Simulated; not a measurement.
# NdO, r2SCAN +U with spin-orbit coupling: a self-consistent calculation at fixed positions

Program: an electronic-structure code (development build), plane waves with its own PAW datasets. The cell is a known structure type with other elements put in, at an estimated volume. It was generated, and needn't be a real material.

## Input

Lengths are in Å, energies in eV and positions fractional. Keys for the starting density, mixing and convergence are left out.

```yaml
crystal:
  lattice:
    - [0.0, 2.59342043, 2.59342043]
    - [2.59342043, 0.0, 2.59342043]
    - [2.59342043, 2.59342043, 0.0]
  atoms:
    - { symbol: Nd, position: [0.0, 0.0, 0.0] }
    - { symbol: O, position: [0.5, 0.5, 0.5] }
kpoints:
  mp_grid: { grid: [6, 6, 6], shift: [0.0, 0.0, 0.0] }
magnetization:
  noncollinear: true
  spin_orbit: true
scf:
  occupations: { method: fermi_dirac, width: 0.0742 }
hamiltonian:
  pseudopotentials: { kind: paw_fr }
  xc: r2scan
  hubbard:
    projectors: all-electron-ortho-atomic
    sites: [{ species: Nd, l: f, u_eff: 5.48 }]
basis:
  ecutwfc: 500
```

## Result

- Free energy: -7896.7923 eV per cell, -3948.3962 eV per atom (its zero depends on the PAW datasets)
- Energy extrapolated to zero smearing: -7896.7743 eV per cell
- Valence electrons: 20
- k-points at the start of the run: 112 (the crystal's symmetry wasn't imposed)
- Spin: spinor wavefunctions, with every site's spin moment under 0.01 μB

Electrons near each atom are the smooth valence density's integral over a sphere (radii in Å: Nd 1.40, O 0.95). The spheres may overlap, only waves up to 11 Å⁻¹ are summed, and the values aren't ionic charges.

| Atom | Electrons |
|---|---|
| Nd 1 | 11.65 |
| O 2 | 5.65 |

Eigenvalues of the Hubbard occupation matrices (spin and orbital together):

- Nd 1 4f: 0.00 0.00 0.00 0.00 0.00 0.00 0.01 0.01 0.01 0.01 0.83 0.83 0.97 0.97

Long-wave Fourier components of the smooth valence density, as its integral over the cell times exp(-iG·r), in electrons:

| h k l | d, Å | Re | Im |
|---|---|---|---|
| 0 0 1 | 2.995 | 2.15 | 0.00 |
| 0 1 0 | 2.995 | 2.11 | 0.00 |
| 1 0 0 | 2.995 | 2.11 | 0.00 |
| 1 1 1 | 2.995 | 2.11 | 0.00 |
| 0 1 1 | 2.593 | 9.57 | 0.00 |
| 1 0 1 | 2.593 | 9.57 | 0.00 |
| 1 1 0 | 2.593 | 9.57 | 0.00 |
| 0 1 -1 | 1.834 | 5.19 | 0.00 |
| 1 0 -1 | 1.834 | 5.19 | 0.00 |
| 1 1 2 | 1.834 | 5.19 | 0.00 |
| 1 2 1 | 1.834 | 5.21 | 0.00 |
| 1 -1 0 | 1.834 | 5.21 | 0.00 |
| 2 1 1 | 1.834 | 5.21 | 0.00 |
| 0 1 2 | 1.564 | -0.48 | 0.00 |

A later search on this cell and these settings reached a state 1887 meV per atom lower, so the state above isn't the ground state. An open f shell has many self-consistent states, and a run often ends in a higher one.
